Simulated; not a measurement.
# La4Si8Rh4, r2SCAN: a self-consistent calculation at fixed positions

Program: an electronic-structure code (development build), plane waves with its own PAW datasets. The cell is a known structure type with other elements put in, at an estimated volume. It was generated, and needn't be a real material.

## Input

Lengths are in Å, energies in eV and positions fractional. Keys for the starting density, mixing and convergence are left out.

```yaml
crystal:
  lattice:
    - [6.77560033, 0.0, 0.0]
    - [0.0, 4.33435989, 0.0]
    - [0.0, 0.0, 10.24847285]
  atoms:
    - { symbol: La, position: [0.2385, 0.25, 0.3181] }
    - { symbol: La, position: [0.2615, 0.75, 0.8181] }
    - { symbol: La, position: [0.7385, 0.25, 0.1819] }
    - { symbol: La, position: [0.7615, 0.75, 0.6819] }
    - { symbol: Si, position: [0.2318, 0.25, 0.0282] }
    - { symbol: Si, position: [0.2682, 0.75, 0.5282] }
    - { symbol: Si, position: [0.7318, 0.25, 0.4718] }
    - { symbol: Si, position: [0.7682, 0.75, 0.9718] }
    - { symbol: Rh, position: [0.5832, 0.25, 0.9008] }
    - { symbol: Rh, position: [0.9168, 0.75, 0.4008] }
    - { symbol: Rh, position: [0.0832, 0.25, 0.5992] }
    - { symbol: Rh, position: [0.4168, 0.75, 0.0992] }
    - { symbol: Si, position: [0.9573, 0.25, 0.8413] }
    - { symbol: Si, position: [0.5427, 0.75, 0.3413] }
    - { symbol: Si, position: [0.4573, 0.25, 0.6587] }
    - { symbol: Si, position: [0.0427, 0.75, 0.1587] }
kpoints:
  mp_grid: { grid: [3, 4, 2], shift: [0.0, 0.0, 0.0] }
magnetization:
  spin_polarized: false
scf:
  occupations: { method: fermi_dirac }
  lower_state_search: "off"
hamiltonian:
  pseudopotentials: { kind: paw }
  xc: r2scan
basis:
  ecutwfc: 500
```

## Result

- Free energy: -55843.4881 eV per cell, -3490.2180 eV per atom (its zero depends on the PAW datasets)
- Energy extrapolated to zero smearing: -55843.4415 eV per cell
- Valence electrons: 144
- k-points at the start of the run: 12
- Spin: not polarised

Electrons near each atom are the smooth valence density's integral over a sphere (radii in Å: La 1.40, Si 1.40, Rh 1.40). The spheres may overlap, only waves up to 11 Å⁻¹ are summed, and the values aren't ionic charges.

| Atom | Electrons |
|---|---|
| La 1 | 8.35 |
| La 2 | 8.35 |
| La 3 | 8.35 |
| La 4 | 8.35 |
| Si 5 | 3.31 |
| Si 6 | 3.31 |
| Si 7 | 3.31 |
| Si 8 | 3.31 |
| Rh 9 | 16.33 |
| Rh 10 | 16.33 |
| Rh 11 | 16.33 |
| Rh 12 | 16.33 |
| Si 13 | 3.35 |
| Si 14 | 3.35 |
| Si 15 | 3.35 |
| Si 16 | 3.35 |

Long-wave Fourier components of the smooth valence density, as the integral over the cell of the density times exp(-iG·r), in electrons:

| h k l | d, Å | Re | Im |
|---|---|---|---|
| 1 0 1 | 5.652 | -35.6 | 0.00 |
| 1 0 -1 | 5.652 | -35.6 | 0.00 |
| 0 0 2 | 5.124 | 4.03 | 0.00 |
| 1 0 2 | 4.087 | -11.2 | 0.00 |
| 1 0 -2 | 4.087 | 11.2 | 0.00 |
| 0 1 1 | 3.992 | 13.9 | 0.00 |
| 0 1 -1 | 3.992 | -13.9 | 0.00 |
| 1 1 1 | 3.439 | 22.5 | 0.00 |
| 1 1 -1 | 3.439 | 22.5 | 0.00 |
| 1 -1 1 | 3.439 | -22.5 | 0.00 |
| 1 -1 -1 | 3.439 | -22.5 | 0.00 |
| 2 0 0 | 3.388 | 3.89 | 0.00 |
| 2 0 1 | 3.217 | 18.3 | 0.00 |
| 2 0 -1 | 3.217 | -18.3 | 0.00 |

This state isn't known to be the ground state.
